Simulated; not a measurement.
# Ni2O2, a composed functional +U: a self-consistent calculation at fixed positions

Program: an electronic-structure code (development build), plane waves with its own PAW datasets. The cell is a known structure type with other elements put in, at an estimated volume. It was generated, and needn't be a real material.

## Input

Lengths are in Å, energies in eV and positions fractional. Keys for the starting density, mixing and convergence are left out.

```yaml
crystal:
  lattice:
    - [3.093267, 0.0, 0.0]
    - [-1.546634, 2.678851, 0.0]
    - [0.0, 0.0, 4.957415]
  atoms:
    - { symbol: Ni, position: [0.66667, 0.33333, 0.0], spin: 2.0 }
    - { symbol: Ni, position: [0.33334, 0.66667, 0.5], spin: 2.0 }
    - { symbol: O, position: [0.66667, 0.33333, 0.345], spin: 0.0 }
    - { symbol: O, position: [0.33334, 0.66667, 0.845], spin: 0.0 }
kpoints:
  mp_grid: { grid: [7, 7, 4], shift: [0.0, 0.0, 0.0] }
magnetization:
  spin_polarized: true
scf:
  occupations: { method: fermi_dirac }
  lower_state_search: full
hamiltonian:
  pseudopotentials: { kind: paw }
  xc: { exchange: slater, correlation: pbe }
  hubbard:
    projectors: all-electron-ortho-atomic
    sites: [{ species: Ni, l: d, u_eff: 2.51 }]
basis:
  ecutwfc: 420
```

## Result

- Free energy: -12574.9688 eV per cell, -3143.7422 eV per atom (its zero depends on the PAW datasets)
- Energy extrapolated to zero smearing: -12574.9239 eV per cell
- Valence electrons: 48
- k-points at the start of the run: 99 (the crystal's symmetry wasn't imposed)
- Spin: collinear
- Total spin moment of the cell: about 0.0 μB

Electrons near each atom are the smooth valence density's integral over a sphere (radii in Å: Ni 1.38, O 0.95). The spheres may overlap, only waves up to 11 Å⁻¹ are summed, and the values aren't ionic charges. The spin moments are the program's own, from other spheres that don't overlap.

| Atom | Electrons | Spin moment, μB |
|---|---|---|
| Ni 1 | 18.59 | -1.10 |
| Ni 2 | 18.59 | 1.10 |
| O 3 | 5.72 | 0.12 |
| O 4 | 5.72 | -0.12 |

Long-wave Fourier components of the smooth valence density, as its integral over the cell times exp(-iG·r), in electrons:

| h k l | d, Å | Re | Im |
|---|---|---|---|
| 0 1 0 | 2.679 | -16.7 | 0.00 |
| 1 -1 0 | 2.679 | -16.7 | 0.00 |
| 1 0 0 | 2.679 | -16.7 | 0.00 |
| 0 0 2 | 2.479 | 21.7 | 7.00 |
| 0 1 1 | 2.357 | -5.17 | -16.9 |
| 0 1 -1 | 2.357 | 5.17 | -16.9 |
| 1 -1 1 | 2.357 | -5.17 | -16.9 |
| 1 -1 -1 | 2.357 | 5.17 | -16.9 |
| 1 0 1 | 2.357 | 5.17 | 16.9 |
| 1 0 -1 | 2.357 | -5.17 | 16.9 |
| 0 1 2 | 1.819 | -8.73 | -2.34 |
| 0 1 -2 | 1.819 | -8.73 | 2.34 |
| 1 -1 2 | 1.819 | -8.73 | -2.34 |
| 1 -1 -2 | 1.819 | -8.73 | 2.34 |

This state isn't known to be the ground state.
